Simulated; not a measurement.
# S4SbCu3, a composed functional: a self-consistent calculation at fixed positions

Program: an electronic-structure code (development build), plane waves with its own PAW datasets. The cell matches entry 8104122 of the Crystallography Open Database, at 1.047 times its volume per atom.

## Input

Lengths are in Å, energies in eV and positions fractional. Keys for the starting density, mixing and convergence are left out.

```yaml
crystal:
  lattice:
    - [-2.73732416, 2.73732416, 5.46505187]
    - [2.73732416, -2.73732416, 5.46505187]
    - [2.73732416, 2.73732416, -5.46505187]
  atoms:
    - { symbol: S, position: [0.61685, 0.61685, 0.49154] }
    - { symbol: S, position: [0.38315, 0.87469, 0.0] }
    - { symbol: S, position: [0.12531, 0.12531, 0.50846] }
    - { symbol: S, position: [0.87469, 0.38315, 0.0] }
    - { symbol: Sb, position: [0.0, 0.0, 0.0] }
    - { symbol: Cu, position: [0.25, 0.75, 0.5] }
    - { symbol: Cu, position: [0.75, 0.25, 0.5] }
    - { symbol: Cu, position: [0.5, 0.5, 0.0] }
kpoints:
  mp_grid: { grid: [4, 4, 5], shift: [0.0, 0.0, 0.0] }
magnetization:
  spin_polarized: false
scf:
  occupations: { method: fermi_dirac }
  lower_state_search: "off"
hamiltonian:
  pseudopotentials: { kind: paw }
  xc: { exchange: rpbe, correlation: pbe }
basis:
  ecutwfc: 420
```

## Result

- Free energy: -30008.1560 eV per cell, -3751.0195 eV per atom (its zero depends on the PAW datasets)
- Energy extrapolated to zero smearing: -30008.1325 eV per cell
- Valence electrons: 96
- k-points at the start of the run: 27
- Spin: not polarised

Electrons near each atom are the smooth valence density's integral over a sphere (radii in Å: S 1.32, Sb 1.40, Cu 1.40). The spheres may overlap, only waves up to 11 Å⁻¹ are summed, and the values aren't ionic charges.

| Atom | Electrons |
|---|---|
| S 1 | 5.42 |
| S 2 | 5.42 |
| S 3 | 5.42 |
| S 4 | 5.42 |
| Sb 5 | 13.19 |
| Cu 6 | 18.65 |
| Cu 7 | 18.65 |
| Cu 8 | 18.59 |

Long-wave Fourier components of the smooth valence density, as its integral over the cell times exp(-iG·r), in electrons:

| h k l | d, Å | Re | Im |
|---|---|---|---|
| 1 1 -1 | 5.465 | -5.98 | 0.00 |
| 1 0 0 | 4.895 | -5.57 | 0.00 |
| 1 0 -1 | 4.895 | -5.57 | 0.00 |
| 0 1 0 | 4.895 | -5.57 | 0.00 |
| 0 1 -1 | 4.895 | -5.57 | 0.00 |
| 0 0 1 | 3.871 | -5.64 | 0.00 |
| 1 -1 0 | 3.871 | -5.65 | 0.00 |
| 0 2 -1 | 3.159 | 53.8 | 11.4 |
| 1 1 0 | 3.159 | 53.8 | -11.4 |
| 1 1 -2 | 3.159 | 53.8 | -11.4 |
| 2 0 -1 | 3.159 | 53.8 | 11.4 |
| 1 2 -2 | 3.033 | -5.67 | 0.00 |
| 1 2 -1 | 3.033 | -5.67 | 0.00 |
| 2 1 -2 | 3.033 | -5.67 | 0.00 |

This state isn't known to be the ground state.
